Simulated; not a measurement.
# Se2Cu3Cl2O6, PBE: a self-consistent calculation at fixed positions

Program: an electronic-structure code (development build), plane waves with its own PAW datasets. The cell is strained, with displaced atoms. It was generated, and needn't be a real material.

## Input

Lengths are in Å, energies in eV and positions fractional. Keys for the starting density, mixing and convergence are left out.

```yaml
crystal:
  lattice:
    - [4.565966, 3.13362, 0.000457]
    - [4.415767, -2.917776, -0.01423]
    - [2.647786, 0.04656, -7.005522]
  atoms:
    - { symbol: Se, position: [0.844576, 0.870948, 0.734756] }
    - { symbol: Se, position: [0.163689, 0.115889, 0.291499] }
    - { symbol: Cu, position: [0.015805, 0.011942, 0.002035] }
    - { symbol: Cu, position: [0.43913, 0.444573, 0.800299] }
    - { symbol: Cu, position: [0.582665, 0.551288, 0.196138] }
    - { symbol: Cl, position: [0.297457, 0.259222, 0.63822] }
    - { symbol: Cl, position: [0.726677, 0.685073, 0.378743] }
    - { symbol: O, position: [0.692474, 0.156502, 0.859224] }
    - { symbol: O, position: [0.897762, 0.242822, 0.153136] }
    - { symbol: O, position: [0.220529, 0.884233, 0.144798] }
    - { symbol: O, position: [0.121307, 0.732926, 0.843187] }
    - { symbol: O, position: [0.346344, 0.37192, 0.133465] }
    - { symbol: O, position: [0.651869, 0.632327, 0.863513] }
kpoints:
  mp_grid: { grid: [4, 4, 3], shift: [0.0, 0.0, 0.5] }
magnetization:
  spin_polarized: false
scf:
  occupations: { method: fermi_dirac }
  lower_state_search: "off"
hamiltonian:
  pseudopotentials: { kind: paw }
  xc: pbe
basis:
  ecutwfc: 420
```

## Result

- Free energy: -36367.0724 eV per cell, -2797.4671 eV per atom (its zero depends on the PAW datasets)
- Energy extrapolated to zero smearing: -36367.0074 eV per cell
- Valence electrons: 139
- k-points at the start of the run: 26
- Spin: not polarised

Electrons near each atom are the smooth valence density's integral over a sphere (radii in Å: Se 1.40, Cu 1.40, Cl 1.28, O 0.95). The spheres may overlap, only waves up to 11 Å⁻¹ are summed, and the values aren't ionic charges.

| Atom | Electrons |
|---|---|
| Se 1 | 15.95 |
| Se 2 | 15.68 |
| Cu 3 | 20.16 |
| Cu 4 | 19.61 |
| Cu 5 | 18.74 |
| Cl 6 | 6.24 |
| Cl 7 | 6.24 |
| O 8 | 5.79 |
| O 9 | 5.76 |
| O 10 | 5.90 |
| O 11 | 5.76 |
| O 12 | 5.54 |
| O 13 | 5.61 |

Long-wave Fourier components of the smooth valence density, as its integral over the cell times exp(-iG·r), in electrons:

| h k l | d, Å | Re | Im |
|---|---|---|---|
| 0 0 1 | 7.001 | 36.8 | 0.81 |
| 1 0 0 | 5.019 | -0.59 | -0.55 |
| 0 1 0 | 4.798 | 0.69 | -2.15 |
| 1 0 1 | 4.553 | -3.18 | -3.56 |
| 0 1 1 | 4.406 | -4.26 | -1.65 |
| 1 1 1 | 4.341 | -17.2 | -0.98 |
| 1 1 0 | 4.195 | 36.2 | -3.87 |
| 1 0 -1 | 3.728 | 14.2 | 3.53 |
| 0 1 -1 | 3.624 | 11.7 | 0.17 |
| 0 0 2 | 3.501 | -37.8 | 2.55 |
| 1 1 2 | 3.332 | -6.84 | -5.03 |
| 1 0 2 | 3.201 | 19.7 | -3.44 |
| 0 1 2 | 3.156 | 17.4 | -1.52 |
| 1 1 -1 | 3.140 | 79.2 | 0.66 |

This state isn't known to be the ground state.
